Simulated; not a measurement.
# Ho2S4Tl2, PBE: a self-consistent calculation at fixed positions

Program: an electronic-structure code (development build), plane waves with its own PAW datasets. The cell is a known structure type with other elements put in, at an estimated volume. It was generated, and needn't be a real material.

## Input

Lengths are in Å, energies in eV and positions fractional. Keys for the starting density, mixing and convergence are left out.

```yaml
crystal:
  lattice:
    - [0.0, 6.90271717, 0.0]
    - [3.98528591, 0.0, 0.0]
    - [-1.99264296, 1.15044985, 7.53782697]
  atoms:
    - { symbol: Ho, position: [0.0, 0.0, 0.0] }
    - { symbol: Ho, position: [0.5, 0.5, 0.0] }
    - { symbol: S, position: [0.368, 0.896, 0.792] }
    - { symbol: S, position: [0.868, 0.396, 0.792] }
    - { symbol: S, position: [0.132, 0.604, 0.208] }
    - { symbol: S, position: [0.632, 0.104, 0.208] }
    - { symbol: Tl, position: [0.25, 0.25, 0.5] }
    - { symbol: Tl, position: [0.75, 0.75, 0.5] }
kpoints:
  mp_grid: { grid: [3, 5, 3], shift: [0.0, 0.5, 0.5] }
magnetization:
  spin_polarized: true
scf:
  occupations: { method: fermi_dirac }
hamiltonian:
  pseudopotentials: { kind: paw }
  xc: pbe
basis:
  ecutwfc: 420
```

## Result

- Free energy: -49146.4548 eV per cell, -6143.3069 eV per atom (its zero depends on the PAW datasets)
- Energy extrapolated to zero smearing: -49146.4215 eV per cell
- Valence electrons: 92
- k-points at the start of the run: 23 (the crystal's symmetry wasn't imposed)
- Spin: collinear
- Total spin moment of the cell: about 0.0 μB

Electrons near each atom are the smooth valence density's integral over a sphere (radii in Å: Ho 1.40, S 1.32, Tl 1.40). The spheres may overlap, only waves up to 11 Å⁻¹ are summed, and the values aren't ionic charges. The spin moments are the program's own, from other spheres that don't overlap.

| Atom | Electrons | Spin moment, μB |
|---|---|---|
| Ho 1 | 18.78 | -3.77 |
| Ho 2 | 18.78 | 3.77 |
| S 3 | 5.33 | 0.01 |
| S 4 | 5.33 | -0.01 |
| S 5 | 5.33 | -0.01 |
| S 6 | 5.33 | 0.01 |
| Tl 7 | 11.16 | 0.00 |
| Tl 8 | 11.16 | 0.00 |

Long-wave Fourier components of the smooth valence density, as its integral over the cell times exp(-iG·r), in electrons:

| h k l | d, Å | Re | Im |
|---|---|---|---|
| 0 0 1 | 7.538 | 20.8 | 0.00 |
| 0 0 2 | 3.769 | 35.0 | 0.00 |
| 2 0 0 | 3.412 | 12.2 | 0.00 |
| 1 -1 1 | 3.412 | 12.2 | 0.00 |
| 1 1 0 | 3.412 | 12.2 | 0.00 |
| 1 1 -1 | 3.301 | 31.6 | 0.00 |
| 1 -1 0 | 3.301 | 31.6 | 0.00 |
| 2 0 1 | 3.301 | 31.6 | 0.00 |
| 2 0 -1 | 2.946 | 49.9 | 0.00 |
| 1 -1 2 | 2.946 | 49.9 | 0.00 |
| 1 1 1 | 2.946 | 49.9 | 0.00 |
| 1 1 -2 | 2.744 | 8.81 | 0.00 |
| 1 -1 -1 | 2.744 | 8.81 | 0.00 |
| 2 0 2 | 2.744 | 8.81 | 0.00 |

This state isn't known to be the ground state. An open f shell has many self-consistent states, and a run often ends in a higher one.
